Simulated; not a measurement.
# Sc2Ga6, PBEsol: a self-consistent calculation at fixed positions

Program: an electronic-structure code (development build), plane waves with its own PAW datasets. The cell is a slab in vacuum. It was generated, and needn't be a real material.

## Input

Lengths are in Å, energies in eV and positions fractional. Keys for the starting density, mixing and convergence are left out.

```yaml
crystal:
  lattice:
    - [4.161099, 0.0, 0.0]
    - [0.018483, 4.21632, 0.0]
    - [0.0, 0.0, 20.371847]
  atoms:
    - { symbol: Sc, position: [0.987497, 0.982796, 0.047027] }
    - { symbol: Sc, position: [0.960049, 0.978467, 0.240733] }
    - { symbol: Ga, position: [0.460066, 1.3e-05, 0.160618] }
    - { symbol: Ga, position: [0.501944, 0.079028, 0.355656] }
    - { symbol: Ga, position: [0.472563, 0.502895, 0.055816] }
    - { symbol: Ga, position: [0.499421, 0.496011, 0.248045] }
    - { symbol: Ga, position: [0.96564, 0.479725, 0.153] }
    - { symbol: Ga, position: [0.989379, 0.489974, 0.356679] }
kpoints:
  mp_grid: { grid: [4, 4, 1], shift: [0.5, 0.5, 0.0] }
magnetization:
  spin_polarized: false
scf:
  occupations: { method: fermi_dirac }
  lower_state_search: "off"
hamiltonian:
  pseudopotentials: { kind: paw }
  xc: pbesol
basis:
  ecutwfc: 420
```

## Result

- Free energy: -26682.7477 eV per cell, -3335.3435 eV per atom (its zero depends on the PAW datasets)
- Energy extrapolated to zero smearing: -26682.6600 eV per cell
- Valence electrons: 100
- k-points at the start of the run: 8
- Spin: not polarised

Electrons near each atom are the smooth valence density's integral over a sphere (radii in Å: Sc 1.40, Ga 1.40). The spheres may overlap, only waves up to 11 Å⁻¹ are summed, and the values aren't ionic charges.

| Atom | Electrons |
|---|---|
| Sc 1 | 9.39 |
| Sc 2 | 9.73 |
| Ga 3 | 12.12 |
| Ga 4 | 11.80 |
| Ga 5 | 11.91 |
| Ga 6 | 12.03 |
| Ga 7 | 12.07 |
| Ga 8 | 11.79 |

Long-wave Fourier components of the smooth valence density, as its integral over the cell times exp(-iG·r), in electrons:

| h k l | d, Å | Re | Im |
|---|---|---|---|
| 0 0 1 | 20.372 | 21.5 | -72.9 |
| 0 0 2 | 10.186 | -20.2 | -14.1 |
| 0 0 3 | 6.791 | 8.05 | -10.8 |
| 0 0 4 | 5.093 | -10.6 | -10.9 |
| 0 1 0 | 4.216 | -6.58 | -5.17 |
| 1 0 0 | 4.161 | -5.40 | 1.22 |
| 0 1 1 | 4.129 | -6.13 | 8.29 |
| 0 1 -1 | 4.129 | 2.70 | -0.71 |
| 1 0 1 | 4.077 | 0.16 | 2.69 |
| 1 0 -1 | 4.077 | -3.42 | -5.92 |
| 0 0 5 | 4.074 | 10.0 | 4.56 |
| 0 1 2 | 3.896 | 5.07 | 2.57 |
| 0 1 -2 | 3.896 | -4.65 | 1.08 |
| 1 0 2 | 3.852 | 0.67 | -1.45 |

This state isn't known to be the ground state.
